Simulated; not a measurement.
# N2As4, PBE: a self-consistent calculation at fixed positions

Program: an electronic-structure code (development build), plane waves with its own PAW datasets. The cell is a known structure type with other elements put in, at an estimated volume. It was generated, and needn't be a real material.

## Input

Lengths are in Å, energies in eV and positions fractional. Keys for the starting density, mixing and convergence are left out.

```yaml
crystal:
  lattice:
    - [0.0, 3.140818, 0.0]
    - [4.314818, -1.570409, 0.0]
    - [-0.714365, 1.570409, -6.402825]
  atoms:
    - { symbol: "N", position: [0.8452, 0.3922, 0.7018] }
    - { symbol: "N", position: [0.1548, 0.6078, 0.2982] }
    - { symbol: As, position: [0.1665, 0.2568, 0.9688] }
    - { symbol: As, position: [0.8785, 0.7432, 0.0312] }
    - { symbol: As, position: [0.5933, 0.8021, 0.6067] }
    - { symbol: As, position: [0.3979, 0.1979, 0.3933] }
kpoints:
  mp_grid: { grid: [6, 4, 3], shift: [0.5, 0.5, 0.5] }
magnetization:
  spin_polarized: false
scf:
  occupations: { method: fermi_dirac }
  lower_state_search: "off"
hamiltonian:
  pseudopotentials: { kind: paw }
  xc: pbe
basis:
  ecutwfc: 420
```

## Result

- Free energy: -20183.9586 eV per cell, -3363.9931 eV per atom (its zero depends on the PAW datasets)
- Energy extrapolated to zero smearing: -20183.9104 eV per cell
- Valence electrons: 70
- k-points at the start of the run: 36
- Spin: not polarised

Electrons near each atom are the smooth valence density's integral over a sphere (radii in Å: N 1.02, As 1.40). The spheres may overlap, only waves up to 11 Å⁻¹ are summed, and the values aren't ionic charges.

| Atom | Electrons |
|---|---|
| N 1 | 4.48 |
| N 2 | 4.48 |
| As 3 | 14.08 |
| As 4 | 14.08 |
| As 5 | 13.72 |
| As 6 | 13.72 |

Long-wave Fourier components of the smooth valence density, as its integral over the cell times exp(-iG·r), in electrons:

| h k l | d, Å | Re | Im |
|---|---|---|---|
| 0 0 1 | 6.403 | 2.59 | 0.00 |
| 0 1 0 | 4.288 | 0.28 | 0.00 |
| 0 1 -1 | 3.761 | -0.60 | 0.00 |
| 0 1 1 | 3.393 | -8.67 | 0.00 |
| 0 0 2 | 3.201 | 18.2 | 0.00 |
| 1 0 0 | 2.898 | -0.33 | -2.13 |
| 1 -1 1 | 2.898 | -0.33 | -2.13 |
| 1 0 1 | 2.850 | 13.8 | -1.91 |
| 1 -1 0 | 2.850 | 13.8 | -1.91 |
| 0 1 -2 | 2.714 | -17.5 | 0.00 |
| 1 0 -1 | 2.471 | 28.4 | -0.65 |
| 1 -1 2 | 2.471 | 28.4 | -0.65 |
| 0 1 2 | 2.439 | 24.4 | 0.00 |
| 1 0 2 | 2.384 | 20.8 | -1.88 |

This state isn't known to be the ground state.
